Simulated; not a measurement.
# HoSe6, a composed functional: a self-consistent calculation at fixed positions

Program: an electronic-structure code (development build), plane waves with its own PAW datasets. The cell is a known structure type with other elements put in, at an estimated volume. It was generated, and needn't be a real material.

## Input

Lengths are in Å, energies in eV and positions fractional. Keys for the starting density, mixing and convergence are left out.

```yaml
crystal:
  lattice:
    - [5.76752599, 0.0, 0.0]
    - [0.0, 5.76752599, 0.0]
    - [0.0, 0.0, 5.76752599]
  atoms:
    - { symbol: Ho, position: [0.0, 0.0, 0.0] }
    - { symbol: Se, position: [0.207, 0.5, 0.5] }
    - { symbol: Se, position: [0.5, 0.207, 0.5] }
    - { symbol: Se, position: [0.793, 0.5, 0.5] }
    - { symbol: Se, position: [0.5, 0.793, 0.5] }
    - { symbol: Se, position: [0.5, 0.5, 0.207] }
    - { symbol: Se, position: [0.5, 0.5, 0.793] }
kpoints:
  mp_grid: { grid: [3, 3, 3], shift: [0.5, 0.5, 0.5] }
magnetization:
  spin_polarized: false
scf:
  occupations: { method: fermi_dirac }
  lower_state_search: "off"
hamiltonian:
  pseudopotentials: { kind: paw }
  xc: { exchange: rpw86, correlation: none }
basis:
  ecutwfc: 420
```

## Result

- Free energy: -44004.6482 eV per cell, -6286.3783 eV per atom (its zero depends on the PAW datasets)
- Energy extrapolated to zero smearing: -44004.2897 eV per cell
- Valence electrons: 117
- k-points at the start of the run: 4
- Spin: not polarised

Electrons near each atom are the smooth valence density's integral over a sphere (radii in Å: Ho 1.40, Se 1.40). The spheres may overlap, only waves up to 11 Å⁻¹ are summed, and the values aren't ionic charges.

| Atom | Electrons |
|---|---|
| Ho 1 | 18.79 |
| Se 2 | 15.50 |
| Se 3 | 15.50 |
| Se 4 | 15.50 |
| Se 5 | 15.50 |
| Se 6 | 15.50 |
| Se 7 | 15.50 |

Long-wave Fourier components of the smooth valence density, as its integral over the cell times exp(-iG·r), in electrons:

| h k l | d, Å | Re | Im |
|---|---|---|---|
| 0 0 1 | 5.768 | -31.1 | 0.00 |
| 0 1 0 | 5.768 | -31.1 | 0.00 |
| 1 0 0 | 5.768 | -31.1 | 0.00 |
| 0 1 1 | 4.078 | 27.7 | 0.00 |
| 0 1 -1 | 4.078 | 27.7 | 0.00 |
| 1 0 1 | 4.078 | 27.7 | 0.00 |
| 1 0 -1 | 4.078 | 27.7 | 0.00 |
| 1 1 0 | 4.078 | 27.7 | 0.00 |
| 1 -1 0 | 4.078 | 27.7 | 0.00 |
| 1 1 1 | 3.330 | 33.0 | 0.00 |
| 1 1 -1 | 3.330 | 33.0 | 0.00 |
| 1 -1 1 | 3.330 | 33.0 | 0.00 |
| 1 -1 -1 | 3.330 | 33.0 | 0.00 |
| 0 0 2 | 2.884 | 37.3 | 0.00 |

A later search on this cell and these settings reached a lower state, so the state above isn't the ground state.
